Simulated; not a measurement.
# Ir2FB2V, r2SCAN: a self-consistent calculation at fixed positions

Program: an electronic-structure code (development build), plane waves with its own PAW datasets. The cell is a known structure type with other elements put in, at an estimated volume. It was generated, and needn't be a real material.

## Input

Lengths are in Å, energies in eV and positions fractional. Keys for the starting density, mixing and convergence are left out.

```yaml
crystal:
  lattice:
    - [0.0, 3.59993244, 0.0]
    - [3.59993244, 0.0, 0.0]
    - [1.79996572, 1.79996572, -4.84340064]
  atoms:
    - { symbol: Ir, position: [0.75, 0.25, 0.5] }
    - { symbol: Ir, position: [0.25, 0.75, 0.5] }
    - { symbol: F, position: [0.0, 0.0, 0.0] }
    - { symbol: B, position: [0.145, 0.145, 0.71] }
    - { symbol: B, position: [0.855, 0.855, 0.29] }
    - { symbol: V, position: [0.5, 0.5, 0.0] }
kpoints:
  mp_grid: { grid: [5, 5, 4], shift: [0.0, 0.0, 0.5] }
magnetization:
  spin_polarized: false
scf:
  occupations: { method: fermi_dirac }
  lower_state_search: "off"
hamiltonian:
  pseudopotentials: { kind: paw }
  xc: r2scan
basis:
  ecutwfc: 500
```

## Result

- Free energy: -27934.4550 eV per cell, -4655.7425 eV per atom (its zero depends on the PAW datasets)
- Energy extrapolated to zero smearing: -27934.3949 eV per cell
- Valence electrons: 60
- k-points at the start of the run: 30
- Spin: not polarised

Electrons near each atom are the smooth valence density's integral over a sphere (radii in Å: Ir 1.40, F 0.96, B 1.15, V 1.40). The spheres may overlap, only waves up to 11 Å⁻¹ are summed, and the values aren't ionic charges.

| Atom | Electrons |
|---|---|
| Ir 1 | 16.98 |
| Ir 2 | 16.98 |
| F 3 | 7.04 |
| B 4 | 4.34 |
| B 5 | 4.34 |
| V 6 | 11.80 |

Long-wave Fourier components of the smooth valence density, as its integral over the cell times exp(-iG·r), in electrons:

| h k l | d, Å | Re | Im |
|---|---|---|---|
| 0 0 1 | 4.843 | -11.7 | 0.00 |
| 0 1 0 | 3.374 | -1.54 | 0.00 |
| 0 1 1 | 3.374 | -1.54 | 0.00 |
| 1 0 0 | 3.374 | -1.54 | 0.00 |
| 1 0 1 | 3.374 | -1.54 | 0.00 |
| 1 -1 0 | 2.546 | -2.62 | 0.00 |
| 1 1 1 | 2.546 | -2.62 | 0.00 |
| 0 0 2 | 2.422 | 25.3 | 0.00 |
| 0 1 2 | 2.404 | -4.03 | 0.00 |
| 0 1 -1 | 2.404 | -4.03 | 0.00 |
| 1 0 2 | 2.404 | -4.03 | 0.00 |
| 1 0 -1 | 2.404 | -4.03 | 0.00 |
| 1 1 0 | 2.253 | 24.4 | 0.00 |
| 1 1 2 | 2.253 | 24.4 | 0.00 |

This state isn't known to be the ground state.
